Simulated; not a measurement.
# Si2Pt6Na2, PBE: a self-consistent calculation at fixed positions

Program: an electronic-structure code (development build), plane waves with its own PAW datasets. The cell is a known structure type with other elements put in, then strained and with its atoms displaced. It was generated, and needn't be a real material.

## Input

Lengths are in Å, energies in eV and positions fractional. Keys for the starting density, mixing and convergence are left out.

```yaml
crystal:
  lattice:
    - [2.859812, 5.024002, 0.050216]
    - [-2.849582, 5.018096, -0.072842]
    - [0.122104, -0.012962, 5.663446]
  atoms:
    - { symbol: Si, position: [0.343334, 0.316508, 0.524799] }
    - { symbol: Si, position: [0.669126, 0.673502, 0.521874] }
    - { symbol: Pt, position: [0.507511, 0.502445, 0.234504] }
    - { symbol: Pt, position: [0.511637, 0.016885, 0.258494] }
    - { symbol: Pt, position: [0.005443, 0.532183, 0.250271] }
    - { symbol: Pt, position: [0.022904, 0.466608, 0.736491] }
    - { symbol: Pt, position: [0.523476, 0.993992, 0.744235] }
    - { symbol: Pt, position: [0.482917, 0.518639, 0.768796] }
    - { symbol: Na, position: [0.998967, 0.992119, 0.025726] }
    - { symbol: Na, position: [0.023589, 0.007273, 0.507509] }
kpoints:
  mp_grid: { grid: [4, 4, 3], shift: [0.0, 0.5, 0.5] }
magnetization:
  spin_polarized: false
scf:
  occupations: { method: fermi_dirac }
  lower_state_search: "off"
hamiltonian:
  pseudopotentials: { kind: paw }
  xc: pbe
basis:
  ecutwfc: 420
```

## Result

- Free energy: -79383.3551 eV per cell, -7938.3355 eV per atom (its zero depends on the PAW datasets)
- Energy extrapolated to zero smearing: -79383.3239 eV per cell
- Valence electrons: 134
- k-points at the start of the run: 24
- Spin: not polarised

Electrons near each atom are the smooth valence density's integral over a sphere (radii in Å: Si 1.40, Pt 1.40, Na 1.40). The spheres may overlap, only waves up to 11 Å⁻¹ are summed, and the values aren't ionic charges.

| Atom | Electrons |
|---|---|
| Si 1 | 6.55 |
| Si 2 | 5.87 |
| Pt 3 | 17.13 |
| Pt 4 | 17.35 |
| Pt 5 | 17.19 |
| Pt 6 | 17.53 |
| Pt 7 | 17.59 |
| Pt 8 | 17.30 |
| Na 9 | 8.37 |
| Na 10 | 8.37 |

Long-wave Fourier components of the smooth valence density, as its integral over the cell times exp(-iG·r), in electrons:

| h k l | d, Å | Re | Im |
|---|---|---|---|
| 0 0 1 | 5.660 | -5.09 | -0.19 |
| 1 1 0 | 5.021 | -16.3 | 4.67 |
| 1 0 0 | 4.965 | -16.6 | -1.28 |
| 0 1 0 | 4.956 | -15.6 | 0.80 |
| 0 1 -1 | 3.804 | -3.56 | 2.01 |
| 1 0 1 | 3.799 | 1.75 | -0.13 |
| 1 1 -1 | 3.764 | 2.93 | 3.11 |
| 1 1 1 | 3.747 | 11.3 | 0.00 |
| 1 0 -1 | 3.669 | -3.32 | 2.07 |
| 0 1 1 | 3.657 | 0.85 | 0.42 |
| 2 1 0 | 2.890 | -6.58 | -3.34 |
| 1 2 0 | 2.884 | -7.10 | 3.48 |
| 1 -1 0 | 2.853 | -5.32 | 4.29 |
| 0 0 2 | 2.830 | -46.3 | -4.32 |

This state isn't known to be the ground state.
